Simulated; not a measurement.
# Pa, r2SCAN: a self-consistent calculation at fixed positions

Program: an electronic-structure code (development build), plane waves with its own PAW datasets. The cell is a known structure type with other elements put in, then strained and with its atoms displaced. It was generated, and needn't be a real material.

## Input

Lengths are in Å, energies in eV and positions fractional. Keys for the starting density, mixing and convergence are left out.

```yaml
crystal:
  lattice:
    - [-0.008105, 2.352988, 2.352861]
    - [2.344614, -0.018379, 2.363136]
    - [2.350808, 2.369456, -0.024573]
  atoms:
    - { symbol: Pa, position: [0.932703, 0.010324, 0.986536] }
kpoints:
  mp_grid: { grid: [7, 7, 7], shift: [0.0, 0.5, 0.0] }
magnetization:
  spin_polarized: false
scf:
  occupations: { method: fermi_dirac, width: 0.0228 }
  lower_state_search: "off"
hamiltonian:
  pseudopotentials: { kind: paw }
  xc: r2scan
basis:
  ecutwfc: 500
```

## Result

- Free energy: -13657.5152 eV per cell, -13657.5152 eV per atom (its zero depends on the PAW datasets)
- Energy extrapolated to zero smearing: -13657.5136 eV per cell
- Valence electrons: 13
- k-points at the start of the run: 172
- Spin: not polarised

Electrons near each atom are the smooth valence density's integral over a sphere (radii in Å: Pa 1.40). The spheres may overlap, only waves up to 11 Å⁻¹ are summed, and the values aren't ionic charges.

| Atom | Electrons |
|---|---|
| Pa 1 | 9.88 |

Long-wave Fourier components of the smooth valence density, as its integral over the cell times exp(-iG·r), in electrons:

| h k l | d, Å | Re | Im |
|---|---|---|---|
| 0 0 1 | 2.748 | 3.85 | 0.33 |
| 0 1 0 | 2.738 | 3.82 | -0.25 |
| 1 0 0 | 2.723 | 3.45 | 1.55 |
| 1 1 1 | 2.710 | 3.38 | 1.60 |
| 1 0 1 | 2.370 | 2.35 | 1.31 |
| 1 1 0 | 2.370 | 2.51 | 0.94 |
| 0 1 1 | 2.352 | 2.63 | 0.05 |
| 0 1 -1 | 1.688 | 0.75 | -0.11 |
| 1 0 -1 | 1.675 | 0.68 | 0.24 |
| 1 -1 0 | 1.670 | 0.63 | 0.33 |
| 1 1 2 | 1.669 | 0.61 | 0.35 |
| 1 2 1 | 1.664 | 0.65 | 0.26 |
| 2 1 1 | 1.664 | 0.45 | 0.53 |
| 1 1 -1 | 1.436 | 0.05 | 0.01 |

This state isn't known to be the ground state.
